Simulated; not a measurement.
# S8Y4K2Cu2, r2SCAN: a self-consistent calculation at fixed positions

Program: an electronic-structure code (development build), plane waves with its own PAW datasets. The cell is strained, with displaced atoms. It was generated, and needn't be a real material.

## Input

Lengths are in Å, energies in eV and positions fractional. Keys for the starting density, mixing and convergence are left out.

```yaml
crystal:
  lattice:
    - [3.964201, 0.061474, 0.018275]
    - [1.87819, -6.579824, -0.042688]
    - [-0.063275, -0.10616, -14.336377]
  atoms:
    - { symbol: S, position: [0.259837, 0.48248, 0.389306] }
    - { symbol: S, position: [0.720388, 0.518639, 0.896257] }
    - { symbol: S, position: [0.728609, 0.523313, 0.612672] }
    - { symbol: S, position: [0.263011, 0.476572, 0.119226] }
    - { symbol: "Y", position: [0.376172, 0.24524, 0.941032] }
    - { symbol: "Y", position: [0.625107, 0.737082, 0.431363] }
    - { symbol: "Y", position: [0.648577, 0.725094, 0.06283] }
    - { symbol: "Y", position: [0.356983, 0.270447, 0.567286] }
    - { symbol: S, position: [0.000894, 0.001244, 0.002862] }
    - { symbol: S, position: [0.977037, 0.007034, 0.499015] }
    - { symbol: K, position: [0.112078, 0.776455, 0.751741] }
    - { symbol: K, position: [0.898846, 0.213393, 0.24424] }
    - { symbol: S, position: [0.428468, 0.125833, 0.744957] }
    - { symbol: S, position: [0.563876, 0.858224, 0.247562] }
    - { symbol: Cu, position: [0.823447, 0.321675, 0.749152] }
    - { symbol: Cu, position: [0.157676, 0.668014, 0.251652] }
kpoints:
  mp_grid: { grid: [5, 3, 2], shift: [0.0, 0.0, 0.5] }
magnetization:
  spin_polarized: false
scf:
  occupations: { method: fermi_dirac }
  lower_state_search: "off"
hamiltonian:
  pseudopotentials: { kind: paw }
  xc: r2scan
basis:
  ecutwfc: 500
```

## Result

- Free energy: -39063.1505 eV per cell, -2441.4469 eV per atom (its zero depends on the PAW datasets)
- Energy extrapolated to zero smearing: -39063.1483 eV per cell
- Valence electrons: 148
- k-points at the start of the run: 15
- Spin: not polarised

Electrons near each atom are the smooth valence density's integral over a sphere (radii in Å: S 1.32, Y 1.40, K 1.40, Cu 1.40). The spheres may overlap, only waves up to 11 Å⁻¹ are summed, and the values aren't ionic charges.

| Atom | Electrons |
|---|---|
| S 1 | 5.48 |
| S 2 | 5.44 |
| S 3 | 5.47 |
| S 4 | 5.47 |
| Y 5 | 8.75 |
| Y 6 | 8.78 |
| Y 7 | 8.78 |
| Y 8 | 8.79 |
| S 9 | 5.45 |
| S 10 | 5.39 |
| K 11 | 7.85 |
| K 12 | 7.85 |
| S 13 | 5.44 |
| S 14 | 5.47 |
| Cu 15 | 18.60 |
| Cu 16 | 18.77 |

Long-wave Fourier components of the smooth valence density, as the integral over the cell of the density times exp(-iG·r), in electrons:

| h k l | d, Å | Re | Im |
|---|---|---|---|
| 0 0 1 | 14.335 | 0.34 | -0.84 |
| 0 0 2 | 7.167 | -22.7 | -1.27 |
| 0 1 0 | 6.608 | -19.9 | -0.39 |
| 0 1 1 | 6.035 | 36.6 | 1.29 |
| 0 1 -1 | 5.967 | -35.0 | -1.84 |
| 0 1 2 | 4.895 | 8.99 | 0.40 |
| 0 1 -2 | 4.822 | 13.3 | -1.26 |
| 0 0 3 | 4.778 | 2.03 | -0.06 |
| 0 1 3 | 3.900 | 0.59 | -0.37 |
| 0 1 -3 | 3.845 | -1.27 | 1.04 |
| 1 0 0 | 3.829 | 7.12 | 1.11 |
| 1 1 0 | 3.764 | 8.85 | 0.94 |
| 1 0 -1 | 3.711 | 18.6 | 3.12 |
| 1 0 1 | 3.687 | -18.7 | -1.26 |

This state isn't known to be the ground state.
